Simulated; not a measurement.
# CuI, PBE: a self-consistent calculation at fixed positions

Program: an electronic-structure code (development build), plane waves with its own PAW datasets. The cell is a known structure type with other elements put in, at an estimated volume. It was generated, and needn't be a real material.

## Input

Lengths are in Å, energies in eV and positions fractional. Keys for the starting density, mixing and convergence are left out.

```yaml
crystal:
  lattice:
    - [0.0, 3.028712, 3.028712]
    - [3.028712, 0.0, 3.028712]
    - [3.028712, 3.028712, 0.0]
  atoms:
    - { symbol: Cu, position: [0.0, 0.0, 0.0] }
    - { symbol: I, position: [0.5, 0.5, 0.5] }
kpoints:
  mp_grid: { grid: [5, 5, 5], shift: [0.0, 0.0, 0.0] }
magnetization:
  spin_polarized: false
scf:
  occupations: { method: fermi_dirac }
  lower_state_search: "off"
hamiltonian:
  pseudopotentials: { kind: paw }
  xc: pbe
basis:
  ecutwfc: 420
```

## Result

- Free energy: -14137.7429 eV per cell, -7068.8714 eV per atom (its zero depends on the PAW datasets)
- Energy extrapolated to zero smearing: -14137.7322 eV per cell
- Valence electrons: 36
- k-points at the start of the run: 10
- Spin: not polarised

Electrons near each atom are the smooth valence density's integral over a sphere (radii in Å: Cu 1.40, I 1.40). The spheres may overlap, only waves up to 11 Å⁻¹ are summed, and the values aren't ionic charges.

| Atom | Electrons |
|---|---|
| Cu 1 | 18.01 |
| I 2 | 15.03 |

Long-wave Fourier components of the smooth valence density, as its integral over the cell times exp(-iG·r), in electrons:

| h k l | d, Å | Re | Im |
|---|---|---|---|
| 0 0 1 | 3.497 | 4.09 | 0.00 |
| 0 1 0 | 3.497 | 4.09 | 0.00 |
| 1 0 0 | 3.497 | 4.09 | 0.00 |
| 1 1 1 | 3.497 | 4.09 | 0.00 |
| 0 1 1 | 3.029 | 24.8 | 0.00 |
| 1 0 1 | 3.029 | 24.8 | 0.00 |
| 1 1 0 | 3.029 | 24.8 | 0.00 |
| 0 1 -1 | 2.142 | 19.1 | 0.00 |
| 1 0 -1 | 2.142 | 19.1 | 0.00 |
| 1 1 2 | 2.142 | 19.1 | 0.00 |
| 1 -1 0 | 2.142 | 19.1 | 0.00 |
| 1 2 1 | 2.142 | 19.1 | 0.00 |
| 2 1 1 | 2.142 | 19.1 | 0.00 |
| 1 1 -1 | 1.826 | 4.97 | 0.00 |

This state isn't known to be the ground state.
